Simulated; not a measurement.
# Pd2Na6, PBE: a self-consistent calculation at fixed positions

Program: an electronic-structure code (development build), plane waves with its own PAW datasets. The cell is a known structure type with other elements put in, then strained and with its atoms displaced. It was generated, and needn't be a real material.

## Input

Lengths are in Å, energies in eV and positions fractional. Keys for the starting density, mixing and convergence are left out.

```yaml
crystal:
  lattice:
    - [5.059375, -0.000954, -0.009994]
    - [-2.530514, 4.383648, 0.00829]
    - [-0.017723, 0.006743, 8.994903]
  atoms:
    - { symbol: Pd, position: [0.341892, 0.659821, 0.245903] }
    - { symbol: Pd, position: [0.646253, 0.355359, 0.770451] }
    - { symbol: Na, position: [0.015422, 0.995196, 0.235671] }
    - { symbol: Na, position: [0.965387, 0.959105, 0.746126] }
    - { symbol: Na, position: [0.353717, 0.659354, 0.564088] }
    - { symbol: Na, position: [0.640468, 0.350267, 0.076308] }
    - { symbol: Na, position: [0.341803, 0.67736, 0.923178] }
    - { symbol: Na, position: [0.652474, 0.351908, 0.408611] }
kpoints:
  mp_grid: { grid: [4, 4, 2], shift: [0.5, 0.5, 0.5] }
magnetization:
  spin_polarized: false
scf:
  occupations: { method: fermi_dirac }
  lower_state_search: "off"
hamiltonian:
  pseudopotentials: { kind: paw }
  xc: pbe
basis:
  ecutwfc: 420
```

## Result

- Free energy: -22864.1844 eV per cell, -2858.0230 eV per atom (its zero depends on the PAW datasets)
- Energy extrapolated to zero smearing: -22864.1307 eV per cell
- Valence electrons: 90
- k-points at the start of the run: 16
- Spin: not polarised

Electrons near each atom are the smooth valence density's integral over a sphere (radii in Å: Pd 1.40, Na 1.40). The spheres may overlap, only waves up to 11 Å⁻¹ are summed, and the values aren't ionic charges.

| Atom | Electrons |
|---|---|
| Pd 1 | 17.18 |
| Pd 2 | 17.17 |
| Na 3 | 8.34 |
| Na 4 | 8.35 |
| Na 5 | 8.30 |
| Na 6 | 8.35 |
| Na 7 | 8.31 |
| Na 8 | 8.29 |

Long-wave Fourier components of the smooth valence density, as its integral over the cell times exp(-iG·r), in electrons:

| h k l | d, Å | Re | Im |
|---|---|---|---|
| 0 0 1 | 8.995 | 3.33 | -1.38 |
| 0 0 2 | 4.497 | -27.2 | 2.79 |
| 0 1 0 | 4.383 | -18.5 | 3.93 |
| 1 -1 0 | 4.383 | -5.43 | -2.99 |
| 1 0 0 | 4.381 | -19.9 | -0.06 |
| 1 -1 -1 | 3.946 | -13.7 | -4.40 |
| 1 0 -1 | 3.943 | 13.2 | 0.99 |
| 0 1 1 | 3.943 | 9.51 | -1.24 |
| 0 1 -1 | 3.938 | -9.90 | -1.38 |
| 1 0 1 | 3.935 | -14.9 | 0.88 |
| 1 -1 1 | 3.933 | 12.0 | -0.97 |
| 1 -1 -2 | 3.145 | -14.5 | 6.51 |
| 1 0 -2 | 3.143 | -5.51 | 1.48 |
| 0 1 2 | 3.141 | -4.99 | -4.19 |

This state isn't known to be the ground state.
